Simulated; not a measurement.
# IrSi3La, PBE0: a self-consistent calculation at fixed positions

Program: an electronic-structure code (development build), plane waves with its own PAW datasets. The cell is strained, with displaced atoms. It was generated, and needn't be a real material.

## Input

Lengths are in Å, energies in eV and positions fractional. Keys for the starting density, mixing and convergence are left out.

```yaml
crystal:
  lattice:
    - [-0.039714, 4.364848, -0.013393]
    - [4.408961, -0.039714, -0.055976]
    - [2.248927, 2.177953, -4.942219]
  atoms:
    - { symbol: Ir, position: [0.031265, 0.035198, 0.987925], spin: 1.0 }
    - { symbol: Si, position: [0.732544, 0.694139, 0.527212], spin: 0.0 }
    - { symbol: Si, position: [0.629833, 0.11086, 0.801942], spin: 0.0 }
    - { symbol: Si, position: [0.121195, 0.596047, 0.787086], spin: 0.0 }
    - { symbol: La, position: [0.291168, 0.369228, 0.346137], spin: 0.0 }
kpoints:
  mp_grid: { grid: [3, 3, 2], shift: [0, 0, 0] }
magnetization:
  spin_polarized: true
scf:
  occupations: { method: fermi_dirac, width: 0.0726 }
hamiltonian:
  pseudopotentials: { kind: paw }
  xc: pbe0
basis:
  ecutwfc: 420
```

## Result

The hybrid ran on the mesh above. Its free energy and density were then corrected to a 5×5×4 mesh, by adding the change that a PBE run showed between the two meshes.

- Free energy: -20100.5839 eV per cell, -4020.1168 eV per atom (its zero depends on the PAW datasets)
- Valence electrons: 40
- k-points at the start of the run: 10
- Spin: collinear, with every site's spin moment under 0.01 μB

Electrons near each atom are the smooth valence density's integral over a sphere (radii in Å: Ir 1.40, Si 1.40, La 1.40). The spheres may overlap, only waves up to 11 Å⁻¹ are summed, and the values aren't ionic charges.

| Atom | Electrons |
|---|---|
| Ir 1 | 16.34 |
| Si 2 | 3.51 |
| Si 3 | 3.71 |
| Si 4 | 3.71 |
| La 5 | 8.22 |

Long-wave Fourier components of the smooth valence density, as its integral over the cell times exp(-iG·r), in electrons:

| h k l | d, Å | Re | Im |
|---|---|---|---|
| 0 0 1 | 4.906 | 8.59 | 0.34 |
| 0 1 1 | 4.060 | 11.9 | 1.77 |
| 1 0 1 | 3.997 | 8.34 | 1.29 |
| 0 1 0 | 3.982 | 7.39 | -5.42 |
| 1 0 0 | 3.978 | 10.7 | -6.17 |
| 1 -1 0 | 3.130 | 12.9 | 2.35 |
| 1 1 1 | 3.073 | 12.5 | -2.92 |
| 0 1 2 | 2.660 | 11.7 | -0.92 |
| 1 -1 -1 | 2.655 | 5.08 | 2.33 |
| 1 1 2 | 2.631 | 5.25 | -5.92 |
| 1 0 2 | 2.626 | 11.6 | 0.61 |
| 1 -1 1 | 2.622 | 7.06 | -2.93 |
| 1 0 -1 | 2.609 | 11.1 | -1.96 |
| 0 1 -1 | 2.595 | 11.3 | -3.52 |

This state isn't known to be the ground state.
